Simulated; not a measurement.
# La2O3, PBE: a self-consistent calculation at fixed positions

Program: an electronic-structure code (development build), plane waves with its own PAW datasets. The cell matches entry 1010278 of the Crystallography Open Database, at 1.044 times its volume per atom.

## Input

Lengths are in Å, energies in eV and positions fractional. Keys for the starting density, mixing and convergence are left out.

```yaml
crystal:
  lattice:
    - [3.987323, 0.0, 0.0]
    - [-1.993661, 3.453123, 0.0]
    - [0.0, 0.0, 6.209266]
  atoms:
    - { symbol: La, position: [0.3333, 0.6667, 0.25] }
    - { symbol: La, position: [0.6667, 0.3333, 0.75] }
    - { symbol: O, position: [0.25, 0.25, 0.0] }
    - { symbol: O, position: [0.75, 0.0, 0.0] }
    - { symbol: O, position: [0.0, 0.75, 0.0] }
kpoints:
  mp_grid: { grid: [5, 5, 3], shift: [0.0, 0.0, 0.0] }
magnetization:
  spin_polarized: false
scf:
  occupations: { method: fermi_dirac }
  lower_state_search: "off"
hamiltonian:
  pseudopotentials: { kind: paw }
  xc: pbe
basis:
  ecutwfc: 420
```

## Result

- Free energy: -14198.0679 eV per cell, -2839.6136 eV per atom (its zero depends on the PAW datasets)
- Energy extrapolated to zero smearing: -14197.9900 eV per cell
- Valence electrons: 40
- k-points at the start of the run: 24
- Spin: not polarised

Electrons near each atom are the smooth valence density's integral over a sphere (radii in Å: La 1.40, O 0.95). The spheres may overlap, only waves up to 11 Å⁻¹ are summed, and the values aren't ionic charges.

| Atom | Electrons |
|---|---|
| La 1 | 8.57 |
| La 2 | 8.57 |
| O 3 | 5.73 |
| O 4 | 5.73 |
| O 5 | 5.73 |

Long-wave Fourier components of the smooth valence density, as its integral over the cell times exp(-iG·r), in electrons:

| h k l | d, Å | Re | Im |
|---|---|---|---|
| 0 0 1 | 6.209 | 16.9 | 0.00 |
| 0 1 0 | 3.453 | -0.34 | 0.00 |
| 1 0 0 | 3.453 | -0.34 | 0.00 |
| 1 -1 0 | 3.453 | -0.34 | 0.00 |
| 0 0 2 | 3.105 | 5.17 | 0.00 |
| 0 1 1 | 3.018 | 11.4 | 0.00 |
| 0 1 -1 | 3.018 | -2.96 | 0.00 |
| 1 0 1 | 3.018 | -2.96 | 0.00 |
| 1 0 -1 | 3.018 | 11.4 | 0.00 |
| 1 -1 1 | 3.018 | 11.4 | 0.00 |
| 1 -1 -1 | 3.018 | -2.95 | 0.00 |
| 0 1 2 | 2.309 | 5.68 | 0.00 |
| 0 1 -2 | 2.309 | 5.84 | 0.00 |
| 1 0 2 | 2.309 | 5.84 | 0.00 |

This state isn't known to be the ground state.
